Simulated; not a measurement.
# Co3Zn, PBE: a self-consistent calculation at fixed positions

Program: an electronic-structure code (development build), plane waves with its own PAW datasets. The cell is a known structure type with other elements put in, then strained and with its atoms displaced. It was generated, and needn't be a real material.

## Input

Lengths are in Å, energies in eV and positions fractional. Keys for the starting density, mixing and convergence are left out.

```yaml
crystal:
  lattice:
    - [3.380364, 0.068535, 0.011746]
    - [0.068535, 3.549322, 0.07794]
    - [0.011746, 0.07794, 3.710246]
  atoms:
    - { symbol: Co, position: [0.95004, 0.554997, 0.489724] }
    - { symbol: Co, position: [0.582862, 0.993208, 0.504489] }
    - { symbol: Co, position: [0.448884, 0.580011, 0.987709] }
    - { symbol: Zn, position: [0.997098, 0.043424, 0.059898] }
kpoints:
  mp_grid: { grid: [5, 5, 5], shift: [0.0, 0.0, 0.0] }
magnetization:
  spin_polarized: false
scf:
  occupations: { method: cold, width: 0.0299 }
  lower_state_search: "off"
hamiltonian:
  pseudopotentials: { kind: paw }
  xc: pbe
basis:
  ecutwfc: 420
```

## Result

- Free energy: -18695.0051 eV per cell, -4673.7513 eV per atom (its zero depends on the PAW datasets)
- Energy extrapolated to zero smearing: -18695.0048 eV per cell
- Valence electrons: 63
- k-points at the start of the run: 63
- Spin: not polarised

Electrons near each atom are the smooth valence density's integral over a sphere (radii in Å: Co 1.39, Zn 1.40). The spheres may overlap, only waves up to 11 Å⁻¹ are summed, and the values aren't ionic charges.

| Atom | Electrons |
|---|---|
| Co 1 | 17.41 |
| Co 2 | 17.46 |
| Co 3 | 17.03 |
| Zn 4 | 12.11 |

Long-wave Fourier components of the smooth valence density, as its integral over the cell times exp(-iG·r), in electrons:

| h k l | d, Å | Re | Im |
|---|---|---|---|
| 0 0 1 | 3.708 | -5.11 | -2.90 |
| 0 1 0 | 3.545 | -2.28 | 9.31 |
| 1 0 0 | 3.378 | -2.56 | 6.72 |
| 0 1 1 | 2.619 | -4.90 | -3.31 |
| 0 1 -1 | 2.509 | -2.90 | 1.67 |
| 1 0 1 | 2.504 | -4.24 | -17.2 |
| 1 1 0 | 2.495 | -2.92 | 1.62 |
| 1 0 -1 | 2.490 | -5.04 | -8.01 |
| 1 -1 0 | 2.399 | -3.53 | 9.34 |
| 1 1 1 | 2.103 | 33.9 | -9.44 |
| 1 1 -1 | 2.038 | 34.1 | -6.85 |
| 1 -1 -1 | 2.038 | 28.5 | 11.0 |
| 1 -1 1 | 1.991 | 27.1 | 7.90 |
| 0 0 2 | 1.854 | 30.8 | -2.02 |

This state isn't known to be the ground state.
